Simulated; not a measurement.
# Rh2As2S2, r2SCAN: a self-consistent calculation at fixed positions

Program: an electronic-structure code (development build), plane waves with its own PAW datasets. The cell is a known structure type with other elements put in, then strained and with its atoms displaced. It was generated, and needn't be a real material.

## Input

Lengths are in Å, energies in eV and positions fractional. Keys for the starting density, mixing and convergence are left out.

```yaml
crystal:
  lattice:
    - [4.886114, -0.055303, -0.02121]
    - [-0.066468, 5.75162, 0.049713]
    - [-0.028007, 0.030411, 3.51808]
  atoms:
    - { symbol: Rh, position: [0.30452, 0.949626, 0.203895] }
    - { symbol: Rh, position: [0.732742, 0.499218, 0.673605] }
    - { symbol: As, position: [0.025408, 0.366427, 0.289303] }
    - { symbol: As, position: [0.94817, 0.968862, 0.742908] }
    - { symbol: S, position: [0.53153, 0.646957, 0.241189] }
    - { symbol: S, position: [0.587359, 0.126023, 0.76766] }
kpoints:
  mp_grid: { grid: [4, 3, 5], shift: [0.0, 0.5, 0.0] }
magnetization:
  spin_polarized: false
scf:
  occupations: { method: fermi_dirac }
  lower_state_search: "off"
hamiltonian:
  pseudopotentials: { kind: paw }
  xc: r2scan
basis:
  ecutwfc: 500
```

## Result

- Free energy: -24369.9094 eV per cell, -4061.6516 eV per atom (its zero depends on the PAW datasets)
- Energy extrapolated to zero smearing: -24369.8650 eV per cell
- Valence electrons: 76
- k-points at the start of the run: 31
- Spin: not polarised

Electrons near each atom are the smooth valence density's integral over a sphere (radii in Å: Rh 1.40, As 1.40, S 1.32). The spheres may overlap, only waves up to 11 Å⁻¹ are summed, and the values aren't ionic charges.

| Atom | Electrons |
|---|---|
| Rh 1 | 16.73 |
| Rh 2 | 17.13 |
| As 3 | 14.32 |
| As 4 | 14.55 |
| S 5 | 6.14 |
| S 6 | 5.89 |

Long-wave Fourier components of the smooth valence density, as the integral over the cell of the density times exp(-iG·r), in electrons:

| h k l | d, Å | Re | Im |
|---|---|---|---|
| 0 1 0 | 5.750 | 3.81 | -2.25 |
| 1 0 0 | 4.885 | 10.2 | 5.78 |
| 1 -1 0 | 3.765 | -2.07 | -9.87 |
| 1 1 0 | 3.682 | 2.78 | -25.8 |
| 0 0 1 | 3.518 | -4.77 | -0.60 |
| 0 1 1 | 3.024 | 7.22 | 3.08 |
| 0 1 -1 | 2.978 | 11.3 | 2.23 |
| 0 2 0 | 2.875 | 25.9 | 15.0 |
| 1 0 -1 | 2.871 | 20.2 | -9.82 |
| 1 0 1 | 2.838 | -27.1 | -4.58 |
| 1 -1 -1 | 2.597 | -10.5 | -16.3 |
| 1 1 1 | 2.546 | -13.2 | 17.3 |
| 1 -1 1 | 2.545 | 7.46 | 16.8 |
| 1 1 -1 | 2.541 | 14.8 | -11.5 |

This state isn't known to be the ground state.
